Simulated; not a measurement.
# La6C6Br4, PBE: a self-consistent calculation at fixed positions

Program: an electronic-structure code (development build), plane waves with its own PAW datasets. The cell is disordered. It was generated, and needn't be a real material.

## Input

Lengths are in Å, energies in eV and positions fractional. Keys for the starting density, mixing and convergence are left out.

```yaml
crystal:
  lattice:
    - [7.492423, -0.146541, -0.511204]
    - [-0.874213, 6.704863, -0.145167]
    - [0.322845, -1.33113, 7.825383]
  atoms:
    - { symbol: La, position: [0.285941, 0.828419, 0.08333] }
    - { symbol: La, position: [0.280218, 0.198986, 0.805365] }
    - { symbol: C, position: [0.549998, 0.975876, 0.876811] }
    - { symbol: C, position: [0.936571, 0.034253, 0.992845] }
    - { symbol: La, position: [0.332343, 0.667926, 0.636007] }
    - { symbol: La, position: [0.751955, 0.202575, 0.670983] }
    - { symbol: La, position: [0.104295, 0.19938, 0.376477] }
    - { symbol: La, position: [0.814841, 0.423531, 0.126292] }
    - { symbol: C, position: [0.298492, 0.539455, 0.281059] }
    - { symbol: C, position: [0.475074, 0.308301, 0.269595] }
    - { symbol: Br, position: [0.627519, 0.786329, 0.295121] }
    - { symbol: Br, position: [0.714561, 0.745644, 0.936806] }
    - { symbol: C, position: [0.648392, 0.023515, 0.124406] }
    - { symbol: C, position: [0.700738, 0.767204, 0.603141] }
    - { symbol: Br, position: [0.015156, 0.753431, 0.419711] }
    - { symbol: Br, position: [0.973718, 0.813941, 0.743897] }
kpoints:
  mp_grid: { grid: [3, 3, 3], shift: [0.5, 0.5, 0.0] }
magnetization:
  spin_polarized: false
scf:
  occupations: { method: fermi_dirac }
  lower_state_search: "off"
hamiltonian:
  pseudopotentials: { kind: paw }
  xc: pbe
basis:
  ecutwfc: 420
```

## Result

- Free energy: -50118.9456 eV per cell, -3132.4341 eV per atom (its zero depends on the PAW datasets)
- Energy extrapolated to zero smearing: -50118.6871 eV per cell
- Valence electrons: 118
- k-points at the start of the run: 14
- Spin: not polarised

Electrons near each atom are the smooth valence density's integral over a sphere (radii in Å: La 1.40, C 1.06, Br 1.40). The spheres may overlap, only waves up to 11 Å⁻¹ are summed, and the values aren't ionic charges.

| Atom | Electrons |
|---|---|
| La 1 | 8.20 |
| La 2 | 8.20 |
| C 3 | 3.39 |
| C 4 | 3.27 |
| La 5 | 8.24 |
| La 6 | 8.17 |
| La 7 | 8.24 |
| La 8 | 8.18 |
| C 9 | 3.26 |
| C 10 | 3.12 |
| Br 11 | 6.11 |
| Br 12 | 6.27 |
| C 13 | 3.29 |
| C 14 | 3.26 |
| Br 15 | 6.20 |
| Br 16 | 6.30 |

Long-wave Fourier components of the smooth valence density, as its integral over the cell times exp(-iG·r), in electrons:

| h k l | d, Å | Re | Im |
|---|---|---|---|
| 0 0 1 | 7.785 | 3.73 | 0.66 |
| 1 0 0 | 7.419 | 0.74 | 1.70 |
| 0 1 0 | 6.557 | 9.85 | 9.35 |
| 0 1 -1 | 5.591 | 7.48 | -8.07 |
| 1 0 -1 | 5.519 | -5.13 | 7.21 |
| 1 -1 0 | 5.339 | 1.34 | 6.18 |
| 1 0 1 | 5.234 | -6.30 | 5.25 |
| 1 -1 1 | 4.680 | -5.22 | -4.21 |
| 0 1 1 | 4.587 | 5.94 | 7.98 |
| 1 1 0 | 4.576 | 0.64 | -1.75 |
| 1 1 -1 | 4.277 | 3.25 | -7.75 |
| 1 -1 -1 | 4.170 | -6.30 | -7.11 |
| 0 0 2 | 3.892 | -9.92 | -4.26 |
| 2 0 0 | 3.710 | -15.0 | 1.20 |

This state isn't known to be the ground state.
